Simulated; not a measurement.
# Fe2S4, r2SCAN: a self-consistent calculation at fixed positions

Program: an electronic-structure code (development build), plane waves with its own PAW datasets. The cell is a known structure type with other elements put in, at an estimated volume. It was generated, and needn't be a real material.

## Input

Lengths are in Å, energies in eV and positions fractional. Keys for the starting density, mixing and convergence are left out.

```yaml
crystal:
  lattice:
    - [4.531414, 0.0, 0.0]
    - [0.0, 5.455808, 0.0]
    - [0.0, 0.0, 3.382525]
  atoms:
    - { symbol: Fe, position: [0.0, 0.0, 0.0] }
    - { symbol: Fe, position: [0.5, 0.5, 0.5] }
    - { symbol: S, position: [0.2134, 0.369, 0.0] }
    - { symbol: S, position: [0.7866, 0.631, 0.0] }
    - { symbol: S, position: [0.7134, 0.131, 0.5] }
    - { symbol: S, position: [0.2866, 0.869, 0.5] }
kpoints:
  mp_grid: { grid: [4, 4, 5], shift: [0.0, 0.5, 0.5] }
magnetization:
  spin_polarized: false
scf:
  occupations: { method: fermi_dirac }
  lower_state_search: "off"
hamiltonian:
  pseudopotentials: { kind: paw }
  xc: r2scan
basis:
  ecutwfc: 500
```

## Result

- Free energy: -12597.9959 eV per cell, -2099.6660 eV per atom (its zero depends on the PAW datasets)
- Energy extrapolated to zero smearing: -12597.9951 eV per cell
- Valence electrons: 56
- k-points at the start of the run: 18
- Spin: not polarised

Electrons near each atom are the smooth valence density's integral over a sphere (radii in Å: Fe 1.40, S 1.32). The spheres may overlap, only waves up to 11 Å⁻¹ are summed, and the values aren't ionic charges.

| Atom | Electrons |
|---|---|
| Fe 1 | 16.53 |
| Fe 2 | 16.53 |
| S 3 | 5.52 |
| S 4 | 5.52 |
| S 5 | 5.52 |
| S 6 | 5.52 |

Long-wave Fourier components of the smooth valence density, as its integral over the cell times exp(-iG·r), in electrons:

| h k l | d, Å | Re | Im |
|---|---|---|---|
| 1 1 0 | 3.486 | 22.9 | 0.00 |
| 1 -1 0 | 3.486 | 22.9 | 0.00 |
| 0 1 1 | 2.875 | 16.0 | 0.00 |
| 0 1 -1 | 2.875 | 16.0 | 0.00 |
| 0 2 0 | 2.728 | 21.0 | 0.00 |
| 1 0 1 | 2.711 | 23.5 | 0.00 |
| 1 0 -1 | 2.711 | 23.5 | 0.00 |
| 1 1 1 | 2.428 | -4.57 | 0.00 |
| 1 1 -1 | 2.428 | -4.57 | 0.00 |
| 1 -1 1 | 2.428 | 4.57 | 0.00 |
| 1 -1 -1 | 2.428 | 4.57 | 0.00 |
| 1 2 0 | 2.337 | 5.70 | 0.00 |
| 1 -2 0 | 2.337 | -5.70 | 0.00 |
| 2 0 0 | 2.266 | 13.9 | 0.00 |

This state isn't known to be the ground state.
